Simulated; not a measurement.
# Ta2Al2O8, a composed functional: a self-consistent calculation at fixed positions

Program: an electronic-structure code (development build), plane waves with its own PAW datasets. The cell is a slab in vacuum. It was generated, and needn't be a real material.

## Input

Lengths are in Å, energies in eV and positions fractional. Keys for the starting density, mixing and convergence are left out.

```yaml
crystal:
  lattice:
    - [6.620173, 0.0, 0.0]
    - [2.092318, -7.987031, 0.0]
    - [0.0, 0.0, 19.35277971]
  atoms:
    - { symbol: Ta, position: [0.767543, 0.200755, 0.43921339] }
    - { symbol: Ta, position: [0.273528, 0.641174, 0.4878623] }
    - { symbol: Al, position: [0.219297, 0.283362, 0.47557541] }
    - { symbol: Al, position: [0.828507, 0.55103, 0.44616393] }
    - { symbol: O, position: [0.492786, 0.223826, 0.45181958] }
    - { symbol: O, position: [0.56057, 0.612546, 0.47227387] }
    - { symbol: O, position: [0.90924, 0.351487, 0.4983444] }
    - { symbol: O, position: [0.239391, 0.152757, 0.56078661] }
    - { symbol: O, position: [0.225638, 0.803556, 0.55262645] }
    - { symbol: O, position: [0.92904, 0.688563, 0.50821847] }
    - { symbol: O, position: [0.858646, 0.057721, 0.51829441] }
    - { symbol: O, position: [0.286378, 0.444121, 0.54171567] }
kpoints:
  mp_grid: { grid: [3, 3, 1], shift: [0.5, 0.0, 0.0] }
magnetization:
  spin_polarized: false
scf:
  occupations: { method: gaussian, width: 0.0563 }
  lower_state_search: "off"
hamiltonian:
  pseudopotentials: { kind: paw }
  xc: { exchange: rpbe, correlation: lda }
efield:
  axis: 3
  dipole_correction: true
  amplitude: 0.21
basis:
  ecutwfc: 420
```

## Result

- Free energy: -25779.8215 eV per cell, -2148.3185 eV per atom (its zero depends on the PAW datasets)
- Energy extrapolated to zero smearing: -25779.8003 eV per cell
- Valence electrons: 80
- k-points at the start of the run: 5
- Spin: not polarised

Electrons near each atom are the smooth valence density's integral over a sphere (radii in Å: Ta 1.40, Al 1.40, O 0.95). The spheres may overlap, only waves up to 11 Å⁻¹ are summed, and the values aren't ionic charges.

| Atom | Electrons |
|---|---|
| Ta 1 | 11.60 |
| Ta 2 | 11.92 |
| Al 3 | 2.79 |
| Al 4 | 2.99 |
| O 5 | 5.84 |
| O 6 | 5.80 |
| O 7 | 5.68 |
| O 8 | 5.28 |
| O 9 | 5.56 |
| O 10 | 5.52 |
| O 11 | 5.44 |
| O 12 | 5.64 |

Long-wave Fourier components of the smooth valence density, as its integral over the cell times exp(-iG·r), in electrons:

| h k l | d, Å | Re | Im |
|---|---|---|---|
| 0 0 1 | 19.353 | -76.3 | -2.90 |
| 0 0 2 | 9.676 | 66.2 | 4.72 |
| 0 1 0 | 7.987 | -10.2 | -7.97 |
| 0 1 1 | 7.383 | 6.19 | 8.33 |
| 0 1 -1 | 7.383 | 14.3 | 5.17 |
| 0 0 3 | 6.451 | -52.2 | -5.10 |
| 1 0 0 | 6.404 | 3.38 | -5.02 |
| 0 1 2 | 6.160 | -3.28 | -6.37 |
| 0 1 -2 | 6.160 | -17.5 | -0.60 |
| 1 0 1 | 6.080 | 4.98 | 7.54 |
| 1 0 -1 | 6.080 | -11.8 | 2.26 |
| 1 1 0 | 5.759 | 17.9 | 8.60 |
| 1 1 1 | 5.520 | -16.0 | -11.8 |
| 1 1 -1 | 5.520 | -18.1 | -4.98 |

This state isn't known to be the ground state.
